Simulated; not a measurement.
# AuEu3O6, PBE: a self-consistent calculation at fixed positions

Program: an electronic-structure code (development build), plane waves with its own PAW datasets. The cell is strained, with displaced atoms. It was generated, and needn't be a real material.

## Input

Lengths are in Å, energies in eV and positions fractional. Keys for the starting density, mixing and convergence are left out.

```yaml
crystal:
  lattice:
    - [3.768711, 0.092512, 0.037495]
    - [0.049616, 5.634379, -0.049256]
    - [-1.546404, -0.227928, 6.890258]
  atoms:
    - { symbol: Au, position: [0.996331, 0.968554, 0.991338] }
    - { symbol: Eu, position: [0.369646, 0.496867, 0.233787] }
    - { symbol: Eu, position: [0.678897, 0.489994, 0.763161] }
    - { symbol: O, position: [0.166132, 0.276653, 0.895549] }
    - { symbol: O, position: [0.871705, 0.691081, 0.135504] }
    - { symbol: O, position: [0.454893, 0.739951, 0.485287] }
    - { symbol: O, position: [0.505645, 0.28264, 0.526766] }
    - { symbol: O, position: [0.18089, 0.786532, 0.791591] }
    - { symbol: O, position: [0.881649, 0.173287, 0.224371] }
    - { symbol: Eu, position: [0.012088, 0.98426, 0.523031] }
kpoints:
  mp_grid: { grid: [5, 3, 3], shift: [0.0, 0.5, 0.0] }
magnetization:
  spin_polarized: false
scf:
  occupations: { method: fermi_dirac }
  lower_state_search: "off"
hamiltonian:
  pseudopotentials: { kind: paw }
  xc: pbe
basis:
  ecutwfc: 420
```

## Result

- Free energy: -42842.3377 eV per cell, -4284.2338 eV per atom (its zero depends on the PAW datasets)
- Energy extrapolated to zero smearing: -42841.2481 eV per cell
- Valence electrons: 106
- k-points at the start of the run: 23
- Spin: not polarised

Electrons near each atom are the smooth valence density's integral over a sphere (radii in Å: Au 1.40, Eu 1.40, O 0.95). The spheres may overlap, only waves up to 11 Å⁻¹ are summed, and the values aren't ionic charges.

| Atom | Electrons |
|---|---|
| Au 1 | 18.18 |
| Eu 2 | 14.87 |
| Eu 3 | 15.00 |
| O 4 | 5.63 |
| O 5 | 5.68 |
| O 6 | 5.70 |
| O 7 | 5.70 |
| O 8 | 5.70 |
| O 9 | 5.59 |
| Eu 10 | 14.83 |

Long-wave Fourier components of the smooth valence density, as its integral over the cell times exp(-iG·r), in electrons:

| h k l | d, Å | Re | Im |
|---|---|---|---|
| 0 0 1 | 6.903 | 4.44 | 2.55 |
| 0 1 0 | 5.628 | 1.40 | 3.67 |
| 0 1 -1 | 4.442 | 1.20 | -0.93 |
| 0 1 1 | 4.286 | -1.18 | 3.12 |
| 1 0 0 | 3.685 | 13.9 | -1.68 |
| 1 0 -1 | 3.576 | 21.3 | -1.29 |
| 0 0 2 | 3.452 | 3.14 | -2.02 |
| 1 1 0 | 3.119 | 36.0 | 1.23 |
| 1 1 -1 | 3.079 | -18.6 | 1.21 |
| 1 -1 0 | 3.048 | 31.9 | -5.42 |
| 1 0 1 | 3.001 | 10.7 | 2.29 |
| 0 1 -2 | 2.991 | 32.5 | 2.61 |
| 1 -1 -1 | 2.961 | -13.3 | 1.60 |
| 0 1 2 | 2.896 | 36.9 | 2.33 |

This state isn't known to be the ground state.
